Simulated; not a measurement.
# Na4Hg4, PBE: a self-consistent calculation at fixed positions

Program: an electronic-structure code (development build), plane waves with its own PAW datasets. The cell is strained, with displaced atoms. It was generated, and needn't be a real material.

## Input

Lengths are in Å, energies in eV and positions fractional. Keys for the starting density, mixing and convergence are left out.

```yaml
crystal:
  lattice:
    - [3.517767, 5.360199, 0.091363]
    - [3.671444, -5.462602, 0.028844]
    - [-0.087104, -0.030187, -5.210987]
  atoms:
    - { symbol: Na, position: [0.386199, 0.641234, 0.759047] }
    - { symbol: Na, position: [0.609939, 0.36128, 0.226419] }
    - { symbol: Hg, position: [0.284924, 0.107653, 0.741878] }
    - { symbol: Hg, position: [0.694818, 0.867445, 0.23365] }
    - { symbol: Hg, position: [0.119512, 0.310479, 0.237889] }
    - { symbol: Hg, position: [0.880744, 0.695996, 0.742874] }
    - { symbol: Na, position: [0.839161, 0.195442, 0.75393] }
    - { symbol: Na, position: [0.175791, 0.806954, 0.258301] }
kpoints:
  mp_grid: { grid: [3, 3, 4], shift: [0.5, 0.5, 0.5] }
magnetization:
  spin_polarized: false
scf:
  occupations: { method: fermi_dirac }
  lower_state_search: "off"
hamiltonian:
  pseudopotentials: { kind: paw }
  xc: pbe
basis:
  ecutwfc: 420
```

## Result

- Free energy: -61201.3953 eV per cell, -7650.1744 eV per atom (its zero depends on the PAW datasets)
- Energy extrapolated to zero smearing: -61201.3408 eV per cell
- Valence electrons: 116
- k-points at the start of the run: 18
- Spin: not polarised

Electrons near each atom are the smooth valence density's integral over a sphere (radii in Å: Na 1.40, Hg 1.40). The spheres may overlap, only waves up to 11 Å⁻¹ are summed, and the values aren't ionic charges.

| Atom | Electrons |
|---|---|
| Na 1 | 8.28 |
| Na 2 | 8.27 |
| Hg 3 | 18.56 |
| Hg 4 | 18.55 |
| Hg 5 | 18.56 |
| Hg 6 | 18.57 |
| Na 7 | 8.30 |
| Na 8 | 8.31 |

Long-wave Fourier components of the smooth valence density, as its integral over the cell times exp(-iG·r), in electrons:

| h k l | d, Å | Re | Im |
|---|---|---|---|
| 0 1 0 | 6.066 | 8.42 | 2.31 |
| 1 0 0 | 5.907 | 11.5 | -1.17 |
| 1 -1 0 | 5.410 | 18.1 | 0.43 |
| 0 0 1 | 5.208 | 2.80 | 0.17 |
| 0 1 -1 | 3.994 | 4.34 | -3.28 |
| 1 0 -1 | 3.975 | -6.22 | -0.65 |
| 0 1 1 | 3.910 | -5.85 | 1.04 |
| 1 0 1 | 3.842 | 3.63 | 4.33 |
| 1 -1 -1 | 3.775 | -27.3 | 3.09 |
| 1 -1 1 | 3.729 | 28.3 | 3.73 |
| 1 1 0 | 3.592 | -21.9 | -3.65 |
| 1 -2 0 | 3.261 | -3.89 | -2.68 |
| 2 -1 0 | 3.187 | -6.36 | 0.62 |
| 0 2 0 | 3.033 | -30.0 | 1.21 |

This state isn't known to be the ground state.
